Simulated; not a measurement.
# Cr2P2, r2SCAN: a self-consistent calculation at fixed positions

Program: an electronic-structure code (development build), plane waves with its own PAW datasets. The cell is a known structure type with other elements put in, at an estimated volume. It was generated, and needn't be a real material.

## Input

Lengths are in Å, energies in eV and positions fractional. Keys for the starting density, mixing and convergence are left out.

```yaml
crystal:
  lattice:
    - [4.92956646, 2.46478323, 2.46478323]
    - [2.46478323, 4.92956646, 2.46478323]
    - [2.46478323, 2.46478323, 4.92956646]
  atoms:
    - { symbol: Cr, position: [0.0, 0.0, 0.0], spin: 3.0 }
    - { symbol: Cr, position: [0.5, 0.5, 0.5], spin: 3.0 }
    - { symbol: P, position: [0.25, 0.25, 0.25] }
    - { symbol: P, position: [0.75, 0.75, 0.75] }
kpoints:
  mp_grid: { grid: [6, 6, 6], shift: [0.5, 0.5, 0.5] }
magnetization:
  spin_polarized: true
scf:
  occupations: { method: fermi_dirac }
hamiltonian:
  pseudopotentials: { kind: paw }
  xc: r2scan
basis:
  ecutwfc: 500
```

## Result

- Free energy: -8285.4044 eV per cell, -2071.3511 eV per atom (its zero depends on the PAW datasets)
- Energy extrapolated to zero smearing: -8285.3819 eV per cell
- Valence electrons: 38
- k-points at the start of the run: 28
- Spin: collinear
- Total spin moment of the cell: about 5.9 μB

Electrons near each atom are the smooth valence density's integral over a sphere (radii in Å: Cr 1.40, P 1.39). The spheres may overlap, only waves up to 11 Å⁻¹ are summed, and the values aren't ionic charges. The spin moments are the program's own, from other spheres that don't overlap.

| Atom | Electrons | Spin moment, μB |
|---|---|---|
| Cr 1 | 13.39 | 2.86 |
| Cr 2 | 13.39 | 2.86 |
| P 3 | 4.82 | -0.17 |
| P 4 | 4.82 | -0.17 |

Long-wave Fourier components of the smooth valence density, as the integral over the cell of the density times exp(-iG·r), in electrons:

| h k l | d, Å | Re | Im |
|---|---|---|---|
| 2 2 2 | 2.846 | 14.9 | 0.00 |
| 0 1 1 | 2.846 | 14.9 | 0.00 |
| 1 0 1 | 2.846 | 14.9 | 0.00 |
| 1 1 0 | 2.846 | 14.9 | 0.00 |
| 1 2 1 | 2.465 | 18.2 | 0.00 |
| 2 1 1 | 2.465 | 18.2 | 0.00 |
| 1 1 2 | 2.465 | 18.2 | 0.00 |
| 1 -1 0 | 1.743 | 11.3 | 0.00 |
| 2 3 3 | 1.743 | 11.3 | 0.00 |
| 3 3 2 | 1.743 | 11.3 | 0.00 |
| 0 1 -1 | 1.743 | 11.3 | 0.00 |
| 1 0 -1 | 1.743 | 11.3 | 0.00 |
| 3 2 3 | 1.743 | 11.3 | 0.00 |
| 3 4 3 | 1.486 | 9.35 | 0.00 |

This state isn't known to be the ground state.
